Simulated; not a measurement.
# Sb, r2SCAN: a self-consistent calculation at fixed positions

Program: an electronic-structure code (development build), plane waves with its own PAW datasets. The system is an isolated atom, molecule or cluster in a periodic box.

## Input

Lengths are in Å, energies in eV and positions fractional. Keys for the starting density, mixing and convergence are left out.

```yaml
crystal:
  lattice:
    - [9.960807, 0.0, 0.0]
    - [0.0, 11.67615, 0.0]
    - [0.0, 0.0, 10.046863]
  atoms:
    - { symbol: Sb, position: [0.822812, 0.238416, 0.635922] }
kpoints:
  mp_grid: { grid: [1, 1, 1], shift: [0.0, 0.0, 0.0] }
magnetization:
  spin_polarized: false
scf:
  occupations: { method: gaussian, width: 0.1396 }
  lower_state_search: "off"
hamiltonian:
  pseudopotentials: { kind: paw }
  xc: r2scan
basis:
  ecutwfc: 500
```

## Result

- Free energy: -6494.8215 eV per cell, -6494.8215 eV per atom (its zero depends on the PAW datasets)
- Energy extrapolated to zero smearing: -6494.7034 eV per cell
- Valence electrons: 15
- k-points at the start of the run: 1
- Spin: not polarised

Electrons near each atom are the smooth valence density's integral over a sphere (radii in Å: Sb 1.40). The spheres may overlap, only waves up to 11 Å⁻¹ are summed, and the values aren't ionic charges.

| Atom | Electrons |
|---|---|
| Sb 1 | 12.78 |

Long-wave Fourier components of the smooth valence density, as its integral over the cell times exp(-iG·r), in electrons:

| h k l | d, Å | Re | Im |
|---|---|---|---|
| 0 1 0 | 11.676 | 1.04 | -14.3 |
| 0 0 1 | 10.047 | -9.27 | 10.6 |
| 1 0 0 | 9.961 | 6.22 | 12.6 |
| 0 1 1 | 7.616 | 9.51 | 9.59 |
| 0 1 -1 | 7.616 | -10.8 | 8.11 |
| 1 1 0 | 7.578 | 12.5 | -5.06 |
| 1 -1 0 | 7.578 | -11.6 | 6.82 |
| 1 0 1 | 7.074 | -12.8 | -3.41 |
| 1 0 -1 | 7.074 | 5.13 | -12.3 |
| 1 1 1 | 6.050 | -4.16 | 12.1 |
| 1 1 -1 | 6.050 | -11.4 | -5.77 |
| 1 -1 1 | 6.050 | 2.37 | -12.5 |
| 1 -1 -1 | 6.050 | 12.1 | 4.06 |
| 0 2 0 | 5.838 | -12.5 | -1.83 |

This state isn't known to be the ground state.
